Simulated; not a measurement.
# RbLuO2, r2SCANh: a self-consistent calculation at fixed positions

Program: an electronic-structure code (development build), plane waves with its own PAW datasets. The cell matches entry 1528053 of the Crystallography Open Database, at 0.994 times its volume per atom.

## Input

Lengths are in Å, energies in eV and positions fractional. Keys for the starting density, mixing and convergence are left out.

```yaml
crystal:
  lattice:
    - [3.393038, 0.0, 0.0]
    - [-1.696519, 2.938461, 0.0]
    - [0.0, -1.958971, 6.37026]
  atoms:
    - { symbol: Rb, position: [0.0, 0.0, 0.0] }
    - { symbol: Lu, position: [0.5, 0.0, 0.5] }
    - { symbol: O, position: [0.223, 0.446, 0.669] }
    - { symbol: O, position: [0.777, 0.554, 0.331] }
kpoints:
  mp_grid: { grid: [4, 4, 2], shift: [0, 0, 0] }
magnetization:
  spin_polarized: false
scf:
  occupations: { method: fermi_dirac }
hamiltonian:
  pseudopotentials: { kind: paw }
  xc: r2scanh
basis:
  ecutwfc: 500
```

## Result

The hybrid ran on the mesh above. Its free energy and density were then corrected to a 6×6×3 mesh, by adding the change that an r2SCAN run showed between the two meshes.

- Free energy: -19163.1083 eV per cell, -4790.7771 eV per atom (its zero depends on the PAW datasets)
- Valence electrons: 46
- k-points at the start of the run: 14
- Spin: not polarised

Electrons near each atom are the smooth valence density's integral over a sphere (radii in Å: Rb 1.40, Lu 1.40, O 0.95). The spheres may overlap, only waves up to 11 Å⁻¹ are summed, and the values aren't ionic charges.

| Atom | Electrons |
|---|---|
| Rb 1 | 7.54 |
| Lu 2 | 23.15 |
| O 3 | 5.75 |
| O 4 | 5.75 |

Long-wave Fourier components of the smooth valence density, as its integral over the cell times exp(-iG·r), in electrons:

| h k l | d, Å | Re | Im |
|---|---|---|---|
| 0 0 1 | 6.370 | -20.9 | 0.00 |
| 0 0 2 | 3.185 | 17.2 | 0.00 |
| 1 0 0 | 2.904 | -11.3 | 0.00 |
| 1 -1 0 | 2.904 | -11.3 | 0.00 |
| 0 1 -1 | 2.904 | -11.3 | 0.00 |
| 1 0 -1 | 2.809 | 12.0 | 0.00 |
| 1 -1 1 | 2.809 | 12.0 | 0.00 |
| 0 1 0 | 2.809 | 12.0 | 0.00 |
| 1 0 1 | 2.503 | 24.8 | 0.00 |
| 1 -1 -1 | 2.503 | 24.8 | 0.00 |
| 0 1 -2 | 2.503 | 24.8 | 0.00 |
| 1 0 -2 | 2.330 | -6.27 | 0.00 |
| 1 -1 2 | 2.330 | -6.27 | 0.00 |
| 0 1 1 | 2.330 | -6.27 | 0.00 |

This state isn't known to be the ground state.
